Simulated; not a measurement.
# NbRu3B2Ho3H6, PBE: a self-consistent calculation at fixed positions

Program: an electronic-structure code (development build), plane waves with its own PAW datasets. The cell is a stack of two films. It was generated, and needn't be a real material.

## Input

Lengths are in Å, energies in eV and positions fractional. Keys for the starting density, mixing and convergence are left out.

```yaml
crystal:
  lattice:
    - [4.357661, -0.048543, 0.013192]
    - [-2.241251, 5.739687, -0.033541]
    - [0.021525, -0.034192, 7.254822]
  atoms:
    - { symbol: Nb, position: [0.972593, 0.579789, 0.207839] }
    - { symbol: Ru, position: [0.977077, 0.064489, 0.240885] }
    - { symbol: Ru, position: [0.461053, 0.056371, 0.230883] }
    - { symbol: Ru, position: [0.522964, 0.694506, 0.034643] }
    - { symbol: B, position: [0.578566, 0.806828, 0.335389] }
    - { symbol: B, position: [0.360193, 0.336119, 0.098281] }
    - { symbol: Ho, position: [0.487764, 0.14926, 0.550772] }
    - { symbol: Ho, position: [0.234758, 0.593758, 0.748342] }
    - { symbol: Ho, position: [0.920328, 0.072297, 0.937839] }
    - { symbol: H, position: [0.981157, 0.066231, 0.412864] }
    - { symbol: H, position: [0.7041, 0.511607, 0.593823] }
    - { symbol: H, position: [0.403726, 0.982765, 0.806744] }
    - { symbol: H, position: [0.322107, 0.780548, 0.510151] }
    - { symbol: H, position: [0.994011, 0.25355, 0.705213] }
    - { symbol: H, position: [0.750147, 0.693815, 0.884128] }
kpoints:
  mp_grid: { grid: [5, 3, 3], shift: [0.0, 0.5, 0.0] }
magnetization:
  spin_polarized: false
scf:
  occupations: { method: fermi_dirac }
  lower_state_search: "off"
hamiltonian:
  pseudopotentials: { kind: paw }
  xc: pbe
basis:
  ecutwfc: 420
```

## Result

- Free energy: -56537.2438 eV per cell, -3769.1496 eV per atom (its zero depends on the PAW datasets)
- Energy extrapolated to zero smearing: -56536.3353 eV per cell
- Valence electrons: 136
- k-points at the start of the run: 23
- Spin: not polarised

Electrons near each atom are the smooth valence density's integral over a sphere (radii in Å: Nb 1.40, Ru 1.40, B 1.15, Ho 1.40, H 0.66). The spheres may overlap, only waves up to 11 Å⁻¹ are summed, and the values aren't ionic charges.

| Atom | Electrons |
|---|---|
| Nb 1 | 11.21 |
| Ru 2 | 17.03 |
| Ru 3 | 16.44 |
| Ru 4 | 16.09 |
| B 5 | 3.17 |
| B 6 | 2.97 |
| Ho 7 | 19.28 |
| Ho 8 | 19.24 |
| Ho 9 | 19.74 |
| H 10 | 1.14 |
| H 11 | 0.64 |
| H 12 | 0.67 |
| H 13 | 0.67 |
| H 14 | 0.73 |
| H 15 | 0.84 |

Long-wave Fourier components of the smooth valence density, as its integral over the cell times exp(-iG·r), in electrons:

| h k l | d, Å | Re | Im |
|---|---|---|---|
| 0 0 1 | 7.255 | 18.2 | -12.0 |
| 0 1 0 | 5.714 | 23.8 | -3.92 |
| 0 1 -1 | 4.509 | 3.17 | 35.6 |
| 0 1 1 | 4.469 | -4.95 | -4.11 |
| 1 -1 0 | 4.101 | -7.90 | 18.3 |
| 1 0 0 | 4.042 | -6.07 | -7.48 |
| 0 0 2 | 3.627 | -11.0 | -10.9 |
| 1 -1 1 | 3.584 | 6.49 | 24.0 |
| 1 -1 -1 | 3.557 | 34.1 | 35.7 |
| 1 0 1 | 3.534 | 29.1 | 6.23 |
| 1 0 -1 | 3.527 | 3.87 | 10.6 |
| 0 1 -2 | 3.075 | 11.0 | -16.0 |
| 0 1 2 | 3.050 | 9.23 | 0.13 |
| 1 -2 0 | 2.900 | 27.4 | -1.66 |

This state isn't known to be the ground state.
